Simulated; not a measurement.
# O, PBE: a self-consistent calculation at fixed positions

Program: an electronic-structure code (development build), plane waves with its own PAW datasets. The system is an isolated atom, molecule or cluster in a periodic box.

## Input

Lengths are in Å, energies in eV and positions fractional. Keys for the starting density, mixing and convergence are left out.

```yaml
crystal:
  lattice:
    - [8.777083, 0.0, 0.0]
    - [0.0, 9.035437, 0.0]
    - [0.0, 0.0, 11.138995]
  atoms:
    - { symbol: O, position: [0.97895, 0.498709, 0.397683] }
kpoints:
  mp_grid: { grid: [1, 1, 1], shift: [0.0, 0.0, 0.0] }
magnetization:
  spin_polarized: false
scf:
  occupations: { method: fermi_dirac }
  lower_state_search: "off"
hamiltonian:
  pseudopotentials: { kind: paw }
  xc: pbe
basis:
  ecutwfc: 420
```

## Result

- Free energy: -560.3391 eV per cell, -560.3391 eV per atom (its zero depends on the PAW datasets)
- Energy extrapolated to zero smearing: -560.1481 eV per cell
- Valence electrons: 6
- k-points at the start of the run: 1
- Spin: not polarised

Electrons near each atom are the smooth valence density's integral over a sphere (radii in Å: O 0.95). The spheres may overlap, only waves up to 11 Å⁻¹ are summed, and the values aren't ionic charges.

| Atom | Electrons |
|---|---|
| O 1 | 5.00 |

Long-wave Fourier components of the smooth valence density, as its integral over the cell times exp(-iG·r), in electrons:

| h k l | d, Å | Re | Im |
|---|---|---|---|
| 0 0 1 | 11.139 | -4.67 | -3.50 |
| 0 1 0 | 9.035 | -5.75 | -0.05 |
| 1 0 0 | 8.777 | 5.68 | 0.76 |
| 0 1 1 | 7.017 | 4.44 | 3.38 |
| 0 1 -1 | 7.017 | 4.50 | -3.31 |
| 1 0 1 | 6.894 | -3.98 | -3.90 |
| 1 0 -1 | 6.894 | -4.86 | 2.72 |
| 1 1 0 | 6.296 | -5.44 | -0.77 |
| 1 -1 0 | 6.296 | -5.45 | -0.68 |
| 0 0 2 | 5.569 | 1.51 | 5.15 |
| 1 1 1 | 5.481 | 3.78 | 3.77 |
| 1 1 -1 | 5.481 | 4.68 | -2.57 |
| 1 -1 1 | 5.481 | 3.85 | 3.71 |
| 1 -1 -1 | 5.481 | 4.64 | -2.65 |

This state isn't known to be the ground state.
